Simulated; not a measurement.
# Na6P2, LDA: a self-consistent calculation at fixed positions

Program: an electronic-structure code (development build), plane waves with its own PAW datasets. The cell matches entry 2207375 of the Crystallography Open Database, at 1.024 times its volume per atom.

## Input

Lengths are in Å, energies in eV and positions fractional. Keys for the starting density, mixing and convergence are left out.

```yaml
crystal:
  lattice:
    - [4.9906631, 0.0, 0.0]
    - [-2.49533155, 4.322036, 0.0]
    - [0.0, 0.0, 8.85743919]
  atoms:
    - { symbol: Na, position: [0.0, 0.0, 0.25] }
    - { symbol: Na, position: [0.0, 0.0, 0.75] }
    - { symbol: Na, position: [0.3333, 0.6667, 0.58062] }
    - { symbol: Na, position: [0.6666, 0.3333, 0.08062] }
    - { symbol: Na, position: [0.3333, 0.6667, 0.91938] }
    - { symbol: Na, position: [0.6667, 0.3334, 0.41938] }
    - { symbol: P, position: [0.3333, 0.6667, 0.25] }
    - { symbol: P, position: [0.6666, 0.3333, 0.75] }
kpoints:
  mp_grid: { grid: [4, 4, 2], shift: [0.0, 0.0, 0.5] }
magnetization:
  spin_polarized: false
scf:
  occupations: { method: methfessel_paxton, width: 0.0358 }
  lower_state_search: "off"
hamiltonian:
  pseudopotentials: { kind: paw }
  xc: lda
basis:
  ecutwfc: 420
```

## Result

- Free energy: -10254.4286 eV per cell, -1281.8036 eV per atom (its zero depends on the PAW datasets)
- Energy extrapolated to zero smearing: -10254.4286 eV per cell
- Valence electrons: 64
- k-points at the start of the run: 16
- Spin: not polarised

Electrons near each atom are the smooth valence density's integral over a sphere (radii in Å: Na 1.40, P 1.39). The spheres may overlap, only waves up to 11 Å⁻¹ are summed, and the values aren't ionic charges.

| Atom | Electrons |
|---|---|
| Na 1 | 8.34 |
| Na 2 | 8.34 |
| Na 3 | 8.28 |
| Na 4 | 8.28 |
| Na 5 | 8.28 |
| Na 6 | 8.28 |
| P 7 | 4.26 |
| P 8 | 4.26 |

Long-wave Fourier components of the smooth valence density, as its integral over the cell times exp(-iG·r), in electrons:

| h k l | d, Å | Re | Im |
|---|---|---|---|
| 0 0 2 | 4.429 | -6.02 | 0.00 |
| 1 0 0 | 4.322 | -3.36 | 0.00 |
| 1 -1 0 | 4.322 | -3.37 | -0.01 |
| 0 1 0 | 4.322 | -3.36 | 0.00 |
| 1 0 1 | 3.884 | 7.21 | 0.00 |
| 1 0 -1 | 3.884 | -7.22 | 0.00 |
| 1 -1 1 | 3.884 | -7.21 | 0.00 |
| 1 -1 -1 | 3.884 | 7.21 | 0.00 |
| 0 1 1 | 3.884 | -7.21 | 0.00 |
| 0 1 -1 | 3.884 | 7.22 | 0.00 |
| 1 0 2 | 3.093 | -18.8 | 0.00 |
| 1 0 -2 | 3.093 | -18.8 | 0.00 |
| 1 -1 2 | 3.093 | -18.8 | 0.00 |
| 1 -1 -2 | 3.093 | -18.8 | 0.00 |

This state isn't known to be the ground state.
